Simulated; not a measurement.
# Hg4Na2, r2SCAN0: a self-consistent calculation at fixed positions

Program: an electronic-structure code (development build), plane waves with its own PAW datasets. The cell is strained, with displaced atoms. It was generated, and needn't be a real material.

## Input

Lengths are in Å, energies in eV and positions fractional. Keys for the starting density, mixing and convergence are left out.

```yaml
crystal:
  lattice:
    - [2.537259, 4.413364, 0.000584]
    - [-2.549555, 4.420896, 3.273115]
    - [2.549924, -4.420244, 3.272523]
  atoms:
    - { symbol: Hg, position: [0.335663, 0.380296, 0.062226] }
    - { symbol: Hg, position: [0.357242, 0.922156, 0.601762] }
    - { symbol: Hg, position: [0.640788, 0.070152, 0.388564] }
    - { symbol: Hg, position: [0.646574, 0.604534, 0.92476] }
    - { symbol: Na, position: [0.99667, 0.005256, 0.004249] }
    - { symbol: Na, position: [0.999647, 0.495659, 0.507496] }
kpoints:
  mp_grid: { grid: [3, 2, 2], shift: [0, 0, 0] }
magnetization:
  spin_polarized: false
scf:
  occupations: { method: fermi_dirac }
hamiltonian:
  pseudopotentials: { kind: paw }
  xc: r2scan0
basis:
  ecutwfc: 500
```

## Result

The hybrid ran on the mesh above. Its free energy and density were then corrected to a 4×4×4 mesh, by adding the change that an r2SCAN run showed between the two meshes.

- Free energy: -58278.4179 eV per cell, -9713.0697 eV per atom (its zero depends on the PAW datasets)
- Valence electrons: 98
- k-points at the start of the run: 8
- Spin: not polarised

Electrons near each atom are the smooth valence density's integral over a sphere (radii in Å: Hg 1.40, Na 1.40). The spheres may overlap, only waves up to 11 Å⁻¹ are summed, and the values aren't ionic charges.

| Atom | Electrons |
|---|---|
| Hg 1 | 18.60 |
| Hg 2 | 18.61 |
| Hg 3 | 18.61 |
| Hg 4 | 18.60 |
| Na 5 | 8.25 |
| Na 6 | 8.23 |

Long-wave Fourier components of the smooth valence density, as its integral over the cell times exp(-iG·r), in electrons:

| h k l | d, Å | Re | Im |
|---|---|---|---|
| 0 1 0 | 5.258 | 4.49 | -0.97 |
| 0 0 1 | 5.258 | 4.21 | 0.61 |
| 1 1 -1 | 4.417 | -15.3 | -0.34 |
| 0 1 -1 | 4.414 | -11.8 | 0.51 |
| 1 0 0 | 4.403 | -22.7 | -0.94 |
| 1 1 0 | 4.019 | -9.81 | -0.85 |
| 1 0 -1 | 4.018 | -4.59 | -0.09 |
| 0 1 1 | 3.273 | -38.2 | -4.27 |
| 1 2 -1 | 2.976 | 3.68 | 1.31 |
| 1 1 -2 | 2.975 | 1.89 | -1.68 |
| 1 0 1 | 2.967 | 3.09 | -0.91 |
| 1 -1 0 | 2.967 | 1.30 | 1.13 |
| 0 2 -1 | 2.684 | -5.33 | -1.21 |
| 0 1 -2 | 2.684 | -5.24 | -0.45 |

This state isn't known to be the ground state.
